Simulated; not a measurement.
# Br4Rb2I2Pd, PBE: a self-consistent calculation at fixed positions

Program: an electronic-structure code (development build), plane waves with its own PAW datasets. The cell is strained, with displaced atoms. It was generated, and needn't be a real material.

## Input

Lengths are in Å, energies in eV and positions fractional. Keys for the starting density, mixing and convergence are left out.

```yaml
crystal:
  lattice:
    - [-4.532075, 4.522746, 4.616401]
    - [4.368451, -4.359032, 4.311302]
    - [4.315198, 4.142154, -4.46381]
  atoms:
    - { symbol: Br, position: [0.20986, 0.195502, 0.407632] }
    - { symbol: Br, position: [0.185863, 0.783836, 0.988103] }
    - { symbol: Br, position: [0.796636, 0.797803, 0.589204] }
    - { symbol: Br, position: [0.791572, 0.212932, 0.001138] }
    - { symbol: Rb, position: [0.253477, 0.753709, 0.509628] }
    - { symbol: Rb, position: [0.739329, 0.243284, 0.494655] }
    - { symbol: I, position: [0.351432, 0.347711, 0.005176] }
    - { symbol: I, position: [0.651914, 0.655362, 0.997046] }
    - { symbol: Pd, position: [8.7e-05, 0.000522, 0.984445] }
kpoints:
  mp_grid: { grid: [3, 3, 3], shift: [0.5, 0.0, 0.0] }
magnetization:
  spin_polarized: false
scf:
  occupations: { method: fermi_dirac }
  lower_state_search: "off"
hamiltonian:
  pseudopotentials: { kind: paw }
  xc: pbe
basis:
  ecutwfc: 420
```

## Result

- Free energy: -39674.1367 eV per cell, -4408.2374 eV per atom (its zero depends on the PAW datasets)
- Energy extrapolated to zero smearing: -39674.1336 eV per cell
- Valence electrons: 98
- k-points at the start of the run: 14
- Spin: not polarised

Electrons near each atom are the smooth valence density's integral over a sphere (radii in Å: Br 1.40, Rb 1.40, I 1.40, Pd 1.40). The spheres may overlap, only waves up to 11 Å⁻¹ are summed, and the values aren't ionic charges.

| Atom | Electrons |
|---|---|
| Br 1 | 6.05 |
| Br 2 | 6.04 |
| Br 3 | 6.13 |
| Br 4 | 6.02 |
| Rb 5 | 7.42 |
| Rb 6 | 7.42 |
| I 7 | 15.04 |
| I 8 | 15.03 |
| Pd 9 | 17.21 |

Long-wave Fourier components of the smooth valence density, as its integral over the cell times exp(-iG·r), in electrons:

| h k l | d, Å | Re | Im |
|---|---|---|---|
| 1 0 -1 | 6.328 | 5.90 | -1.45 |
| 1 0 0 | 6.321 | 4.92 | 0.37 |
| 1 -1 0 | 6.281 | 33.1 | -1.24 |
| 0 1 0 | 6.113 | 5.85 | 0.18 |
| 0 1 -1 | 6.106 | 5.78 | -1.59 |
| 0 0 1 | 5.980 | 32.8 | 1.82 |
| 1 1 -1 | 4.460 | 11.7 | -1.56 |
| 1 -1 -1 | 4.336 | 36.0 | -0.69 |
| 1 -1 1 | 4.326 | 35.9 | 0.76 |
| 2 0 -1 | 3.726 | 17.2 | -1.68 |
| 2 -1 -1 | 3.680 | -3.87 | -2.00 |
| 2 -1 0 | 3.676 | -4.70 | -0.72 |
| 1 1 0 | 3.575 | 16.5 | 1.03 |
| 1 1 -2 | 3.575 | 15.0 | -1.72 |

This state isn't known to be the ground state.
